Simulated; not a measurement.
# Te2KPr, a composed functional: a self-consistent calculation at fixed positions

Program: an electronic-structure code (development build), plane waves with its own PAW datasets. The cell is a known structure type with other elements put in, at an estimated volume. It was generated, and needn't be a real material.

## Input

Lengths are in Å, energies in eV and positions fractional. Keys for the starting density, mixing and convergence are left out.

```yaml
crystal:
  lattice:
    - [2.29292835, 3.97146498, 0.0]
    - [-2.29292835, 3.97146498, 0.0]
    - [0.0, -2.64764332, 8.30506933]
  atoms:
    - { symbol: Te, position: [0.26259, 0.26259, 0.78777] }
    - { symbol: Te, position: [0.73741, 0.73741, 0.21223] }
    - { symbol: K, position: [0.5, 0.5, 0.5] }
    - { symbol: Pr, position: [0.0, 0.0, 0.0] }
kpoints:
  mp_grid: { grid: [5, 5, 2], shift: [0.0, 0.0, 0.5] }
magnetization:
  spin_polarized: false
scf:
  occupations: { method: gaussian, width: 0.2762 }
  lower_state_search: "off"
hamiltonian:
  pseudopotentials: { kind: paw }
  xc:
    exchange: { pbe: { weight: 1.0, kappa: 0.701, mu: 0.241 } }
    correlation: { pbe: { weight: 1.0, beta: 0.0352 } }
basis:
  ecutwfc: 420
```

## Result

- Free energy: -22549.8488 eV per cell, -5637.4622 eV per atom (its zero depends on the PAW datasets)
- Energy extrapolated to zero smearing: -22549.5612 eV per cell
- Valence electrons: 54
- k-points at the start of the run: 15
- Spin: not polarised

Electrons near each atom are the smooth valence density's integral over a sphere (radii in Å: Te 1.40, K 1.40, Pr 1.40). The spheres may overlap, only waves up to 11 Å⁻¹ are summed, and the values aren't ionic charges.

| Atom | Electrons |
|---|---|
| Te 1 | 14.23 |
| Te 2 | 14.23 |
| K 3 | 7.82 |
| Pr 4 | 10.36 |

Long-wave Fourier components of the smooth valence density, as its integral over the cell times exp(-iG·r), in electrons:

| h k l | d, Å | Re | Im |
|---|---|---|---|
| 0 0 1 | 8.305 | 10.2 | 0.00 |
| 0 0 2 | 4.152 | -6.94 | 0.00 |
| 0 1 0 | 3.922 | -0.41 | 0.00 |
| 1 0 0 | 3.922 | -0.41 | 0.00 |
| 1 1 -1 | 3.922 | -0.41 | 0.00 |
| 0 1 -1 | 3.784 | -8.94 | 0.00 |
| 1 0 -1 | 3.784 | -8.94 | 0.00 |
| 1 1 0 | 3.784 | -8.94 | 0.00 |
| 0 1 1 | 3.349 | 31.6 | 0.00 |
| 1 0 1 | 3.349 | 31.6 | 0.00 |
| 1 1 -2 | 3.349 | 31.6 | 0.00 |
| 0 1 -2 | 3.106 | -6.82 | 0.00 |
| 1 0 -2 | 3.106 | -6.82 | 0.00 |
| 1 1 1 | 3.106 | -6.82 | 0.00 |

This state isn't known to be the ground state.
